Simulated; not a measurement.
# Cl6Cs2Ca2, a composed functional: a self-consistent calculation at fixed positions

Program: an electronic-structure code (development build), plane waves with its own PAW datasets. The cell is a known structure type with other elements put in, at an estimated volume. It was generated, and needn't be a real material.

## Input

Lengths are in Å, energies in eV and positions fractional. Keys for the starting density, mixing and convergence are left out.

```yaml
crystal:
  lattice:
    - [0.0, 7.349805, 0.0]
    - [7.349805, 0.0, 0.0]
    - [3.674903, 3.674903, -5.507546]
  atoms:
    - { symbol: Cl, position: [0.2164, 0.2164, 0.0] }
    - { symbol: Cl, position: [0.2164, 0.7836, 0.0] }
    - { symbol: Cl, position: [0.7836, 0.7836, 0.0] }
    - { symbol: Cl, position: [0.7836, 0.2164, 0.0] }
    - { symbol: Cs, position: [0.75, 0.25, 0.5] }
    - { symbol: Cs, position: [0.25, 0.75, 0.5] }
    - { symbol: Ca, position: [0.5, 0.5, 0.0] }
    - { symbol: Ca, position: [0.0, 0.0, 0.0] }
    - { symbol: Cl, position: [0.2904, 0.2904, 0.4192] }
    - { symbol: Cl, position: [0.7096, 0.7096, 0.5808] }
kpoints:
  mp_grid: { grid: [2, 2, 2], shift: [0, 0, 0] }
magnetization:
  spin_polarized: false
scf:
  occupations: { method: fermi_dirac }
hamiltonian:
  pseudopotentials: { kind: paw }
  xc:
    exchange: pbe
    correlation: pbe
    exx: { coeff: 0.149, omega: 0.26 }
basis:
  ecutwfc: 420
```

## Result

The hybrid ran on the mesh above. Its free energy and density were then corrected to a 3×3×3 mesh, by adding the change that a PBE run showed between the two meshes.

- Free energy: -21480.3579 eV per cell, -2148.0358 eV per atom (its zero depends on the PAW datasets)
- Valence electrons: 80
- k-points at the start of the run: 4
- Spin: not polarised

Electrons near each atom are the smooth valence density's integral over a sphere (radii in Å: Cl 1.28, Cs 1.40, Ca 1.40). The spheres may overlap, only waves up to 11 Å⁻¹ are summed, and the values aren't ionic charges.

| Atom | Electrons |
|---|---|
| Cl 1 | 6.36 |
| Cl 2 | 6.36 |
| Cl 3 | 6.36 |
| Cl 4 | 6.36 |
| Cs 5 | 6.68 |
| Cs 6 | 6.68 |
| Ca 7 | 8.69 |
| Ca 8 | 9.29 |
| Cl 9 | 6.32 |
| Cl 10 | 6.32 |

Long-wave Fourier components of the smooth valence density, as the integral over the cell of the density times exp(-iG·r), in electrons:

| h k l | d, Å | Re | Im |
|---|---|---|---|
| 0 1 0 | 6.114 | 2.11 | 0.00 |
| 0 1 1 | 6.114 | 2.11 | 0.00 |
| 1 0 0 | 6.114 | 2.11 | 0.00 |
| 1 0 1 | 6.114 | 2.11 | 0.00 |
| 0 0 1 | 5.508 | 16.8 | 0.00 |
| 1 1 1 | 5.197 | 16.1 | 0.00 |
| 1 -1 0 | 5.197 | 16.1 | 0.00 |
| 1 1 0 | 3.780 | 14.7 | 0.00 |
| 1 -1 1 | 3.780 | 14.7 | 0.00 |
| 1 -1 -1 | 3.780 | 14.7 | 0.00 |
| 1 1 2 | 3.780 | 14.7 | 0.00 |
| 0 2 1 | 3.675 | 14.0 | 0.00 |
| 2 0 1 | 3.675 | 14.0 | 0.00 |
| 0 1 2 | 3.285 | 9.20 | 0.00 |

This state isn't known to be the ground state.
